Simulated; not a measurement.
# B8Se4Ge4O6Li2I2, r2SCAN: a self-consistent calculation at fixed positions

Program: an electronic-structure code (development build), plane waves with its own PAW datasets. The cell is a stack of two films. It was generated, and needn't be a real material.

## Input

Lengths are in Å, energies in eV and positions fractional. Keys for the starting density, mixing and convergence are left out.

```yaml
crystal:
  lattice:
    - [5.577437, 0.015076, -0.018752]
    - [0.015026, 5.592979, 0.176811]
    - [-0.04036, 0.381817, 11.70589]
  atoms:
    - { symbol: B, position: [0.451928, 0.796203, 0.048107] }
    - { symbol: B, position: [0.92457, 0.655879, 0.508214] }
    - { symbol: B, position: [0.93072, 0.132118, 0.349035] }
    - { symbol: B, position: [0.457829, 0.288286, 0.226786] }
    - { symbol: Se, position: [0.105961, 0.807244, 0.340205] }
    - { symbol: Se, position: [0.584425, 0.644861, 0.231278] }
    - { symbol: Se, position: [0.605056, 0.168333, 0.065476] }
    - { symbol: Se, position: [0.064219, 0.276442, 0.531918] }
    - { symbol: Ge, position: [0.053339, 0.805923, 0.070972] }
    - { symbol: Ge, position: [0.634881, 0.616903, 0.515822] }
    - { symbol: Ge, position: [0.566985, 0.134003, 0.369423] }
    - { symbol: Ge, position: [0.093368, 0.277958, 0.205081] }
    - { symbol: B, position: [0.423703, 0.82368, 0.379768] }
    - { symbol: B, position: [0.956219, 0.604681, 0.234477] }
    - { symbol: B, position: [0.926272, 0.121713, 0.071406] }
    - { symbol: B, position: [0.48169, 0.301962, 0.511055] }
    - { symbol: O, position: [0.228956, 0.758732, 0.928675] }
    - { symbol: O, position: [0.508145, 0.250126, 0.904742] }
    - { symbol: O, position: [0.610849, 0.667701, 0.776489] }
    - { symbol: O, position: [0.343238, 0.212608, 0.667468] }
    - { symbol: O, position: [0.072593, 0.708965, 0.713986] }
    - { symbol: O, position: [0.028682, 0.19791, 0.833771] }
    - { symbol: Li, position: [0.32055, 0.436378, 0.822515] }
    - { symbol: Li, position: [0.275879, 0.951386, 0.80438] }
    - { symbol: I, position: [0.790647, 0.011987, 0.928709] }
    - { symbol: I, position: [0.770803, 0.550205, 0.6742] }
kpoints:
  mp_grid: { grid: [3, 3, 2], shift: [0.0, 0.5, 0.0] }
magnetization:
  spin_polarized: false
scf:
  occupations: { method: fermi_dirac }
  lower_state_search: "off"
hamiltonian:
  pseudopotentials: { kind: paw }
  xc: r2scan
basis:
  ecutwfc: 500
```

## Result

- Free energy: -59215.5821 eV per cell, -2277.5224 eV per atom (its zero depends on the PAW datasets)
- Energy extrapolated to zero smearing: -59215.4730 eV per cell
- Valence electrons: 220
- k-points at the start of the run: 10
- Spin: not polarised

Electrons near each atom are the smooth valence density's integral over a sphere (radii in Å: B 1.15, Se 1.40, Ge 1.40, O 0.95, Li 1.40, I 1.40). The spheres may overlap, only waves up to 11 Å⁻¹ are summed, and the values aren't ionic charges.

| Atom | Electrons |
|---|---|
| B 1 | 2.49 |
| B 2 | 3.28 |
| B 3 | 2.83 |
| B 4 | 2.99 |
| Se 5 | 15.67 |
| Se 6 | 15.23 |
| Se 7 | 16.06 |
| Se 8 | 14.96 |
| Ge 9 | 13.63 |
| Ge 10 | 14.66 |
| Ge 11 | 13.88 |
| Ge 12 | 13.59 |
| B 13 | 3.19 |
| B 14 | 3.04 |
| B 15 | 3.73 |
| B 16 | 2.67 |
| O 17 | 5.60 |
| O 18 | 5.70 |
| O 19 | 5.93 |
| O 20 | 5.46 |
| O 21 | 5.58 |
| O 22 | 5.62 |
| Li 23 | 3.63 |
| Li 24 | 3.63 |
| I 25 | 15.82 |
| I 26 | 16.51 |

Long-wave Fourier components of the smooth valence density, as its integral over the cell times exp(-iG·r), in electrons:

| h k l | d, Å | Re | Im |
|---|---|---|---|
| 0 0 1 | 11.688 | 1.62 | -16.1 |
| 0 0 2 | 5.844 | 1.03 | -0.95 |
| 0 1 0 | 5.584 | 2.52 | -1.11 |
| 1 0 0 | 5.577 | 5.30 | 19.1 |
| 0 1 1 | 5.169 | 33.6 | -13.9 |
| 1 0 -1 | 5.047 | 7.91 | -0.95 |
| 1 0 1 | 5.020 | -8.71 | 5.72 |
| 0 1 -1 | 4.917 | 29.9 | 11.5 |
| 0 1 2 | 4.173 | 16.5 | 16.4 |
| 1 0 -2 | 4.049 | -5.90 | 19.3 |
| 1 0 2 | 4.021 | 6.23 | 2.57 |
| 1 1 0 | 3.958 | 4.29 | -1.31 |
| 1 -1 0 | 3.935 | 11.0 | -14.7 |
| 0 1 -2 | 3.914 | 24.7 | -41.9 |

This state isn't known to be the ground state.
